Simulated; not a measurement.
# Zn8, PBE: a self-consistent calculation at fixed positions

Program: an electronic-structure code (development build), plane waves with its own PAW datasets. The cell is strained, with displaced atoms. It was generated, and needn't be a real material.

## Input

Lengths are in Å, energies in eV and positions fractional. Keys for the starting density, mixing and convergence are left out.

```yaml
crystal:
  lattice:
    - [3.890208, 2.221533, 0.026402]
    - [-2.614279, 4.479104, 0.010812]
    - [2.6182, 0.013874, 4.859268]
  atoms:
    - { symbol: Zn, position: [0.068444, 0.336471, 0.276763] }
    - { symbol: Zn, position: [0.030185, 0.794412, 0.278786] }
    - { symbol: Zn, position: [0.4849, 0.036299, 0.248711] }
    - { symbol: Zn, position: [0.577264, 0.572748, 0.251116] }
    - { symbol: Zn, position: [0.483923, 0.391389, 0.742016] }
    - { symbol: Zn, position: [0.433416, 0.914994, 0.75141] }
    - { symbol: Zn, position: [0.958639, 0.238273, 0.777183] }
    - { symbol: Zn, position: [0.992541, 0.638957, 0.731912] }
kpoints:
  mp_grid: { grid: [5, 4, 4], shift: [0.0, 0.5, 0.0] }
magnetization:
  spin_polarized: false
scf:
  occupations: { method: fermi_dirac }
  lower_state_search: "off"
hamiltonian:
  pseudopotentials: { kind: paw }
  xc: pbe
basis:
  ecutwfc: 420
```

## Result

- Free energy: -26550.6742 eV per cell, -3318.8343 eV per atom (its zero depends on the PAW datasets)
- Energy extrapolated to zero smearing: -26550.6495 eV per cell
- Valence electrons: 96
- k-points at the start of the run: 40
- Spin: not polarised

Electrons near each atom are the smooth valence density's integral over a sphere (radii in Å: Zn 1.40). The spheres may overlap, only waves up to 11 Å⁻¹ are summed, and the values aren't ionic charges.

| Atom | Electrons |
|---|---|
| Zn 1 | 11.55 |
| Zn 2 | 11.51 |
| Zn 3 | 11.43 |
| Zn 4 | 11.56 |
| Zn 5 | 11.55 |
| Zn 6 | 11.38 |
| Zn 7 | 11.66 |
| Zn 8 | 11.68 |

Long-wave Fourier components of the smooth valence density, as its integral over the cell times exp(-iG·r), in electrons:

| h k l | d, Å | Re | Im |
|---|---|---|---|
| 0 1 0 | 5.015 | -6.73 | -0.33 |
| 0 0 1 | 4.848 | -3.39 | 0.08 |
| 1 0 1 | 4.085 | -2.48 | 1.90 |
| 1 0 0 | 4.048 | 0.66 | -4.26 |
| 0 1 -1 | 4.037 | -4.62 | 0.62 |
| 1 -1 1 | 3.358 | -1.04 | -6.07 |
| 1 1 0 | 3.318 | -8.92 | -5.94 |
| 0 1 1 | 3.112 | 7.29 | -4.94 |
| 1 -1 0 | 3.006 | -7.81 | -5.04 |
| 1 1 1 | 3.006 | 0.79 | 1.74 |
| 1 0 2 | 2.636 | 1.89 | 9.79 |
| 1 0 -1 | 2.607 | -1.71 | 0.66 |
| 1 -1 2 | 2.567 | 2.74 | 4.75 |
| 1 1 -1 | 2.531 | 1.39 | -6.82 |

This state isn't known to be the ground state.
